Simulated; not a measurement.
# Pt2Al2B2, r2SCAN: a self-consistent calculation at fixed positions

Program: an electronic-structure code (development build), plane waves with its own PAW datasets. The cell is a known structure type with other elements put in, then strained and with its atoms displaced. It was generated, and needn't be a real material.

## Input

Lengths are in Å, energies in eV and positions fractional. Keys for the starting density, mixing and convergence are left out.

```yaml
crystal:
  lattice:
    - [3.091714, 0.02384, 0.014444]
    - [1.494084, -6.499707, 0.031609]
    - [-0.013994, 0.01088, -3.029803]
  atoms:
    - { symbol: Pt, position: [0.878325, 0.197774, 0.762755] }
    - { symbol: Pt, position: [0.088761, 0.809569, 0.231535] }
    - { symbol: Al, position: [0.358131, 0.414553, 0.321195] }
    - { symbol: Al, position: [0.648856, 0.614789, 0.75372] }
    - { symbol: B, position: [0.412604, 0.094691, 0.289146] }
    - { symbol: B, position: [0.5918, 0.931496, 0.753963] }
kpoints:
  mp_grid: { grid: [6, 3, 6], shift: [0.0, 0.0, 0.0] }
magnetization:
  spin_polarized: false
scf:
  occupations: { method: fermi_dirac }
  lower_state_search: "off"
hamiltonian:
  pseudopotentials: { kind: paw }
  xc: r2scan
basis:
  ecutwfc: 500
```

## Result

- Free energy: -26463.9782 eV per cell, -4410.6630 eV per atom (its zero depends on the PAW datasets)
- Energy extrapolated to zero smearing: -26463.9439 eV per cell
- Valence electrons: 48
- k-points at the start of the run: 56
- Spin: not polarised

Electrons near each atom are the smooth valence density's integral over a sphere (radii in Å: Pt 1.40, Al 1.40, B 1.15). The spheres may overlap, only waves up to 11 Å⁻¹ are summed, and the values aren't ionic charges.

| Atom | Electrons |
|---|---|
| Pt 1 | 17.69 |
| Pt 2 | 17.68 |
| Al 3 | 3.13 |
| Al 4 | 3.19 |
| B 5 | 3.36 |
| B 6 | 3.43 |

Long-wave Fourier components of the smooth valence density, as its integral over the cell times exp(-iG·r), in electrons:

| h k l | d, Å | Re | Im |
|---|---|---|---|
| 0 1 0 | 6.511 | 11.9 | -0.28 |
| 0 2 0 | 3.256 | -15.9 | 0.46 |
| 0 0 1 | 3.030 | 1.55 | 0.15 |
| 1 0 0 | 3.018 | 14.0 | 1.86 |
| 1 1 0 | 2.997 | 15.7 | 1.77 |
| 0 1 -1 | 2.755 | -16.6 | 0.93 |
| 0 1 1 | 2.739 | 17.6 | 0.36 |
| 1 -1 0 | 2.537 | -6.14 | -0.76 |
| 1 2 0 | 2.499 | -5.41 | 0.06 |
| 0 2 -1 | 2.226 | -9.67 | 0.65 |
| 0 2 1 | 2.210 | 7.09 | 0.22 |
| 0 3 0 | 2.170 | -12.7 | 0.88 |
| 1 0 -1 | 2.146 | 10.7 | 0.94 |
| 1 1 -1 | 2.142 | -5.99 | -0.38 |

This state isn't known to be the ground state.
